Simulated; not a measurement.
# Ge2Rb2Mn2, a composed functional: a self-consistent calculation at fixed positions

Program: an electronic-structure code (development build), plane waves with its own PAW datasets. The cell is a known structure type with other elements put in, at an estimated volume. It was generated, and needn't be a real material.

## Input

Lengths are in Å, energies in eV and positions fractional. Keys for the starting density, mixing and convergence are left out.

```yaml
crystal:
  lattice:
    - [4.49017191, 0.0, 0.0]
    - [0.0, 4.49017191, 0.0]
    - [0.0, 0.0, 8.03030093]
  atoms:
    - { symbol: Ge, position: [0.0, 0.5, 0.178], spin: 0.0 }
    - { symbol: Ge, position: [0.5, 0.0, 0.822], spin: 0.0 }
    - { symbol: Rb, position: [0.0, 0.5, 0.646], spin: 0.0 }
    - { symbol: Rb, position: [0.5, 0.0, 0.354], spin: 0.0 }
    - { symbol: Mn, position: [0.0, 0.0, 0.0], spin: 4.5 }
    - { symbol: Mn, position: [0.5, 0.5, 0.0], spin: 4.5 }
kpoints:
  mp_grid: { grid: [2, 2, 1], shift: [0, 0, 0] }
magnetization:
  spin_polarized: true
scf:
  occupations: { method: gaussian, width: 0.1107 }
hamiltonian:
  pseudopotentials: { kind: paw }
  xc:
    exchange: pbe
    correlation: pbe
    exx: { coeff: 0.111, omega: 0.302 }
basis:
  ecutwfc: 420
```

## Result

The hybrid ran on the mesh above. Its free energy and density were then corrected to a 4×4×3 mesh, by adding the change that a PBE run showed between the two meshes.

- Free energy: -22924.0209 eV per cell, -3820.6702 eV per atom (its zero depends on the PAW datasets)
- Valence electrons: 76
- k-points at the start of the run: 3
- Spin: collinear
- Total spin moment of the cell: about 8.0 μB

Electrons near each atom are the smooth valence density's integral over a sphere (radii in Å: Ge 1.40, Rb 1.40, Mn 1.40). The spheres may overlap, only waves up to 11 Å⁻¹ are summed, and the values aren't ionic charges. The spin moments are the program's own, from other spheres that don't overlap.

| Atom | Electrons | Spin moment, μB |
|---|---|---|
| Ge 1 | 12.97 | -0.23 |
| Ge 2 | 12.97 | -0.23 |
| Rb 3 | 7.47 | 0.02 |
| Rb 4 | 7.47 | 0.02 |
| Mn 5 | 14.01 | 4.04 |
| Mn 6 | 14.01 | 4.04 |

Long-wave Fourier components of the smooth valence density, as its integral over the cell times exp(-iG·r), in electrons:

| h k l | d, Å | Re | Im |
|---|---|---|---|
| 0 0 1 | 8.030 | 30.2 | 0.00 |
| 0 0 2 | 4.015 | 6.87 | 0.00 |
| 0 1 1 | 3.919 | 0.00 | 11.3 |
| 0 1 -1 | 3.919 | 0.00 | -11.3 |
| 1 0 1 | 3.919 | 0.00 | -11.3 |
| 1 0 -1 | 3.919 | 0.00 | 11.3 |
| 1 1 0 | 3.175 | -7.72 | 0.00 |
| 1 -1 0 | 3.175 | -7.72 | 0.00 |
| 0 1 2 | 2.993 | 0.00 | 23.2 |
| 0 1 -2 | 2.993 | 0.00 | -23.2 |
| 1 0 2 | 2.993 | 0.00 | -23.2 |
| 1 0 -2 | 2.993 | 0.00 | 23.2 |
| 1 1 1 | 2.953 | 17.0 | 0.00 |
| 1 1 -1 | 2.953 | 17.0 | 0.00 |

This state isn't known to be the ground state.
